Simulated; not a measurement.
# As4Pa2, PBE with spin-orbit coupling: a self-consistent calculation at fixed positions

Program: an electronic-structure code (development build), plane waves with its own PAW datasets. The cell matches entry 8000223 of the Crystallography Open Database, at 1.001 times its volume per atom.

## Input

Lengths are in Å, energies in eV and positions fractional. Keys for the starting density, mixing and convergence are left out.

```yaml
crystal:
  lattice:
    - [3.968796, 0.0, 0.0]
    - [0.0, 3.968796, 0.0]
    - [0.0, 0.0, 8.12863]
  atoms:
    - { symbol: As, position: [0.0, 0.5, 0.33] }
    - { symbol: As, position: [0.5, 0.0, 0.67] }
    - { symbol: As, position: [0.0, 0.0, 0.0] }
    - { symbol: As, position: [0.5, 0.5, 0.0] }
    - { symbol: Pa, position: [0.0, 0.5, 0.735] }
    - { symbol: Pa, position: [0.5, 0.0, 0.265] }
kpoints:
  mp_grid: { grid: [5, 5, 3], shift: [0.5, 0.5, 0.0] }
magnetization:
  noncollinear: true
  spin_orbit: true
scf:
  occupations: { method: fermi_dirac }
hamiltonian:
  pseudopotentials: { kind: paw_fr }
  xc: pbe
basis:
  ecutwfc: 420
```

## Result

- Free energy: -46883.7842 eV per cell, -7813.9640 eV per atom (its zero depends on the PAW datasets)
- Energy extrapolated to zero smearing: -46883.7149 eV per cell
- Valence electrons: 86
- k-points at the start of the run: 12
- Spin: spinor wavefunctions, with every site's spin moment under 0.01 μB

Electrons near each atom are the smooth valence density's integral over a sphere (radii in Å: As 1.40, Pa 1.40). The spheres may overlap, only waves up to 11 Å⁻¹ are summed, and the values aren't ionic charges.

| Atom | Electrons |
|---|---|
| As 1 | 14.28 |
| As 2 | 14.28 |
| As 3 | 14.21 |
| As 4 | 14.21 |
| Pa 5 | 9.75 |
| Pa 6 | 9.75 |

Long-wave Fourier components of the smooth valence density, as its integral over the cell times exp(-iG·r), in electrons:

| h k l | d, Å | Re | Im |
|---|---|---|---|
| 0 0 1 | 8.129 | 12.5 | 0.00 |
| 0 0 2 | 4.064 | -3.32 | 0.00 |
| 0 1 1 | 3.566 | 0.00 | 7.41 |
| 0 1 -1 | 3.566 | 0.00 | -7.41 |
| 1 0 1 | 3.566 | 0.00 | -7.41 |
| 1 0 -1 | 3.566 | 0.00 | 7.41 |
| 0 1 2 | 2.840 | 0.00 | -15.0 |
| 0 1 -2 | 2.840 | 0.00 | 15.0 |
| 1 0 2 | 2.840 | 0.00 | 15.0 |
| 1 0 -2 | 2.840 | 0.00 | -15.0 |
| 1 1 0 | 2.806 | -8.12 | 0.00 |
| 1 -1 0 | 2.806 | -8.12 | 0.00 |
| 0 0 3 | 2.709 | 39.4 | 0.00 |
| 1 1 1 | 2.653 | 27.9 | 0.00 |

This state isn't known to be the ground state.
